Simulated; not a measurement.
# PbH3, r2SCAN: a self-consistent calculation at fixed positions

Program: an electronic-structure code (development build), plane waves with its own PAW datasets. The system is an isolated atom, molecule or cluster in a periodic box.

## Input

Lengths are in Å, energies in eV and positions fractional. Keys for the starting density, mixing and convergence are left out.

```yaml
crystal:
  lattice:
    - [14.393483, 0.0, 0.0]
    - [0.0, 14.393483, 0.0]
    - [0.0, 0.0, 14.393483]
  atoms:
    - { symbol: Pb, position: [0.5, 0.5, 0.5] }
    - { symbol: H, position: [0.606603117, 0.5, 0.543794353] }
    - { symbol: H, position: [0.446698441, 0.592321008, 0.543794353] }
    - { symbol: H, position: [0.446698441, 0.407678992, 0.543794353] }
kpoints:
  mp_grid: { grid: [1, 1, 1], shift: [0.0, 0.0, 0.0] }
magnetization:
  spin_polarized: false
scf:
  occupations: { method: gaussian, width: 0.0638 }
  lower_state_search: "off"
hamiltonian:
  pseudopotentials: { kind: paw }
  xc: r2scan
total_charge: 1
basis:
  ecutwfc: 500
```

## Result

- Free energy: -11958.2464 eV per cell, -2989.5616 eV per atom (its zero depends on the PAW datasets)
- Energy extrapolated to zero smearing: -11958.2464 eV per cell
- Valence electrons: 16
- k-points at the start of the run: 1
- Spin: not polarised

Electrons near each atom are the smooth valence density's integral over a sphere (radii in Å: Pb 1.40, H 0.66). The spheres may overlap, only waves up to 11 Å⁻¹ are summed, and the values aren't ionic charges.

| Atom | Electrons |
|---|---|
| Pb 1 | 12.25 |
| H 2 | 0.66 |
| H 3 | 0.66 |
| H 4 | 0.66 |

Long-wave Fourier components of the smooth valence density, as its integral over the cell times exp(-iG·r), in electrons:

| h k l | d, Å | Re | Im |
|---|---|---|---|
| 0 0 1 | 14.393 | -15.5 | 0.85 |
| 0 1 0 | 14.393 | -15.3 | 0.00 |
| 1 0 0 | 14.393 | -15.3 | -0.03 |
| 0 1 1 | 10.178 | 14.8 | -0.75 |
| 0 1 -1 | 10.178 | 14.8 | 0.75 |
| 1 0 1 | 10.178 | 14.9 | -0.72 |
| 1 0 -1 | 10.178 | 14.8 | 0.78 |
| 1 1 0 | 10.178 | 14.6 | -0.07 |
| 1 -1 0 | 10.178 | 14.6 | -0.07 |
| 1 1 1 | 8.310 | -14.2 | 0.72 |
| 1 1 -1 | 8.310 | -14.2 | -0.60 |
| 1 -1 1 | 8.310 | -14.2 | 0.72 |
| 1 -1 -1 | 8.310 | -14.2 | -0.60 |
| 0 0 2 | 7.197 | 14.3 | -1.54 |

This state isn't known to be the ground state.
